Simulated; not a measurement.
# Pd4As8, r2SCAN: a self-consistent calculation at fixed positions

Program: an electronic-structure code (development build), plane waves with its own PAW datasets. The cell matches entry 9012346 of the Crystallography Open Database, at 1.011 times its volume per atom.

## Input

Lengths are in Å, energies in eV and positions fractional. Keys for the starting density, mixing and convergence are left out.

```yaml
crystal:
  lattice:
    - [6.00009574, 0.0, 0.0]
    - [0.0, 6.00009574, 0.0]
    - [0.0, 0.0, 6.00009574]
  atoms:
    - { symbol: Pd, position: [0.0, 0.0, 0.0] }
    - { symbol: Pd, position: [0.5, 0.0, 0.5] }
    - { symbol: Pd, position: [0.5, 0.5, 0.0] }
    - { symbol: Pd, position: [0.0, 0.5, 0.5] }
    - { symbol: As, position: [0.38317, 0.38317, 0.38317] }
    - { symbol: As, position: [0.11683, 0.61683, 0.88317] }
    - { symbol: As, position: [0.88317, 0.11683, 0.61683] }
    - { symbol: As, position: [0.61683, 0.88317, 0.11683] }
    - { symbol: As, position: [0.61683, 0.61683, 0.61683] }
    - { symbol: As, position: [0.88317, 0.38317, 0.11683] }
    - { symbol: As, position: [0.11683, 0.88317, 0.38317] }
    - { symbol: As, position: [0.38317, 0.11683, 0.88317] }
kpoints:
  mp_grid: { grid: [3, 3, 3], shift: [0.5, 0.5, 0.5] }
magnetization:
  spin_polarized: false
scf:
  occupations: { method: gaussian, width: 0.0492 }
  lower_state_search: "off"
hamiltonian:
  pseudopotentials: { kind: paw }
  xc: r2scan
basis:
  ecutwfc: 500
```

## Result

- Free energy: -66863.8184 eV per cell, -5571.9849 eV per atom (its zero depends on the PAW datasets)
- Energy extrapolated to zero smearing: -66863.8184 eV per cell
- Valence electrons: 192
- k-points at the start of the run: 4
- Spin: not polarised

Electrons near each atom are the smooth valence density's integral over a sphere (radii in Å: Pd 1.40, As 1.40). The spheres may overlap, only waves up to 11 Å⁻¹ are summed, and the values aren't ionic charges.

| Atom | Electrons |
|---|---|
| Pd 1 | 17.59 |
| Pd 2 | 17.59 |
| Pd 3 | 17.59 |
| Pd 4 | 17.59 |
| As 5 | 14.19 |
| As 6 | 14.19 |
| As 7 | 14.19 |
| As 8 | 14.19 |
| As 9 | 14.19 |
| As 10 | 14.19 |
| As 11 | 14.19 |
| As 12 | 14.19 |

Long-wave Fourier components of the smooth valence density, as its integral over the cell times exp(-iG·r), in electrons:

| h k l | d, Å | Re | Im |
|---|---|---|---|
| 1 1 1 | 3.464 | 15.7 | 0.00 |
| 1 1 -1 | 3.464 | 15.7 | 0.00 |
| 1 -1 1 | 3.464 | 15.7 | 0.00 |
| 1 -1 -1 | 3.464 | 15.7 | 0.00 |
| 0 0 2 | 3.000 | 54.8 | 0.00 |
| 0 2 0 | 3.000 | 54.8 | 0.00 |
| 2 0 0 | 3.000 | 54.8 | 0.00 |
| 0 2 1 | 2.683 | 49.4 | 0.00 |
| 0 2 -1 | 2.683 | -49.4 | 0.00 |
| 1 0 2 | 2.683 | 49.4 | 0.00 |
| 1 0 -2 | 2.683 | -49.4 | 0.00 |
| 2 1 0 | 2.683 | 49.4 | 0.00 |
| 2 -1 0 | 2.683 | -49.4 | 0.00 |
| 1 1 2 | 2.450 | -34.1 | 0.00 |

This state isn't known to be the ground state.
